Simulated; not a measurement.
# Os2P4, a composed functional: a self-consistent calculation at fixed positions

Program: an electronic-structure code (development build), plane waves with its own PAW datasets. The cell is a known structure type with other elements put in, at an estimated volume. It was generated, and needn't be a real material.

## Input

Lengths are in Å, energies in eV and positions fractional. Keys for the starting density, mixing and convergence are left out.

```yaml
crystal:
  lattice:
    - [4.64797464, 0.0, 0.0]
    - [0.0, 5.66102857, 0.0]
    - [0.0, 0.0, 3.46270809]
  atoms:
    - { symbol: Os, position: [0.0, 0.0, 0.0], spin: 2.0 }
    - { symbol: Os, position: [0.5, 0.5, 0.5], spin: 2.0 }
    - { symbol: P, position: [0.2017, 0.3691, 0.0] }
    - { symbol: P, position: [0.7983, 0.6309, 0.0] }
    - { symbol: P, position: [0.7017, 0.1309, 0.5] }
    - { symbol: P, position: [0.2983, 0.8691, 0.5] }
kpoints:
  mp_grid: { grid: [2, 2, 3], shift: [0, 0, 0] }
magnetization:
  spin_polarized: true
scf:
  occupations: { method: fermi_dirac }
hamiltonian:
  pseudopotentials: { kind: paw }
  xc:
    exchange: pbe
    correlation: pbe
    exx: [{ coeff: 0.204, omega: 0.925 }, { coeff: 0.098 }]
basis:
  ecutwfc: 420
```

## Result

The hybrid ran on the mesh above. Its free energy and density were then corrected to a 4×3×5 mesh, by adding the change that a PBE run showed between the two meshes.

- Free energy: -25794.4937 eV per cell, -4299.0823 eV per atom (its zero depends on the PAW datasets)
- Valence electrons: 52
- k-points at the start of the run: 8
- Spin: collinear, with every site's spin moment under 0.01 μB

Electrons near each atom are the smooth valence density's integral over a sphere (radii in Å: Os 1.40, P 1.39). The spheres may overlap, only waves up to 11 Å⁻¹ are summed, and the values aren't ionic charges.

| Atom | Electrons |
|---|---|
| Os 1 | 15.50 |
| Os 2 | 15.50 |
| P 3 | 5.04 |
| P 4 | 5.04 |
| P 5 | 5.04 |
| P 6 | 5.04 |

Long-wave Fourier components of the smooth valence density, as its integral over the cell times exp(-iG·r), in electrons:

| h k l | d, Å | Re | Im |
|---|---|---|---|
| 1 1 0 | 3.592 | 19.3 | 0.00 |
| 1 -1 0 | 3.592 | 19.3 | 0.00 |
| 0 1 1 | 2.954 | 13.4 | 0.00 |
| 0 1 -1 | 2.954 | 13.4 | 0.00 |
| 0 2 0 | 2.830 | 16.5 | 0.00 |
| 1 0 1 | 2.777 | 18.5 | 0.00 |
| 1 0 -1 | 2.777 | 18.5 | 0.00 |
| 1 1 1 | 2.493 | -2.85 | 0.00 |
| 1 1 -1 | 2.493 | -2.85 | 0.00 |
| 1 -1 1 | 2.493 | 2.85 | 0.00 |
| 1 -1 -1 | 2.493 | 2.85 | 0.00 |
| 1 2 0 | 2.417 | 3.39 | 0.00 |
| 1 -2 0 | 2.417 | -3.39 | 0.00 |
| 2 0 0 | 2.324 | 10.5 | 0.00 |

This state isn't known to be the ground state.
